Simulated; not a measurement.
# Pd3In3La3, a composed functional: a self-consistent calculation at fixed positions

Program: an electronic-structure code (development build), plane waves with its own PAW datasets. The cell is a known structure type with other elements put in, at an estimated volume. It was generated, and needn't be a real material.

## Input

Lengths are in Å, energies in eV and positions fractional. Keys for the starting density, mixing and convergence are left out.

```yaml
crystal:
  lattice:
    - [3.970133, 6.876468, 0.0]
    - [-3.970133, 6.876468, 0.0]
    - [0.0, 0.0, 3.844081]
  atoms:
    - { symbol: Pd, position: [0.0, 0.0, 0.5] }
    - { symbol: In, position: [0.245, 0.755, 0.0] }
    - { symbol: In, position: [0.755, 0.0, 0.0] }
    - { symbol: In, position: [0.0, 0.245, 0.0] }
    - { symbol: Pd, position: [0.3333, 0.3334, 0.0] }
    - { symbol: Pd, position: [0.6667, 0.6666, 0.0] }
    - { symbol: La, position: [0.585, 0.415, 0.5] }
    - { symbol: La, position: [0.415, 0.0, 0.5] }
    - { symbol: La, position: [0.0, 0.585, 0.5] }
kpoints:
  mp_grid: { grid: [2, 2, 3], shift: [0, 0, 0] }
magnetization:
  spin_polarized: false
scf:
  occupations: { method: fermi_dirac, width: 0.0939 }
hamiltonian:
  pseudopotentials: { kind: paw }
  xc:
    exchange: hjs_pbesol
    correlation: pbesol
    exx: { coeff: 0.282, omega: 0.209 }
basis:
  ecutwfc: 420
```

## Result

The hybrid ran on the mesh above. Its free energy and density were then corrected to a 3×3×5 mesh, by adding the change that a PBEsol run showed between the two meshes.

- Free energy: -56032.7894 eV per cell, -6225.8655 eV per atom (its zero depends on the PAW datasets)
- Valence electrons: 126
- k-points at the start of the run: 6
- Spin: not polarised

Electrons near each atom are the smooth valence density's integral over a sphere (radii in Å: Pd 1.40, In 1.40, La 1.40). The spheres may overlap, only waves up to 11 Å⁻¹ are summed, and the values aren't ionic charges.

| Atom | Electrons |
|---|---|
| Pd 1 | 17.46 |
| In 2 | 11.57 |
| In 3 | 11.57 |
| In 4 | 11.57 |
| Pd 5 | 17.39 |
| Pd 6 | 17.39 |
| La 7 | 8.19 |
| La 8 | 8.19 |
| La 9 | 8.19 |

Long-wave Fourier components of the smooth valence density, as its integral over the cell times exp(-iG·r), in electrons:

| h k l | d, Å | Re | Im |
|---|---|---|---|
| 0 1 0 | 6.877 | 5.91 | 0.00 |
| 1 1 0 | 6.877 | 5.93 | 0.00 |
| 1 0 0 | 6.877 | 5.93 | 0.00 |
| 1 2 0 | 3.970 | 25.9 | 7.01 |
| 1 -1 0 | 3.970 | 25.9 | 7.01 |
| 2 1 0 | 3.970 | 25.9 | -7.01 |
| 0 0 1 | 3.844 | 24.3 | 0.00 |
| 0 2 0 | 3.438 | 1.15 | 0.00 |
| 2 2 0 | 3.438 | 1.12 | 0.00 |
| 2 0 0 | 3.438 | 1.12 | 0.00 |
| 0 1 1 | 3.355 | -13.3 | 0.00 |
| 0 1 -1 | 3.355 | -13.3 | 0.00 |
| 1 0 1 | 3.355 | -13.3 | 0.00 |
| 1 0 -1 | 3.355 | -13.3 | 0.00 |

This state isn't known to be the ground state.
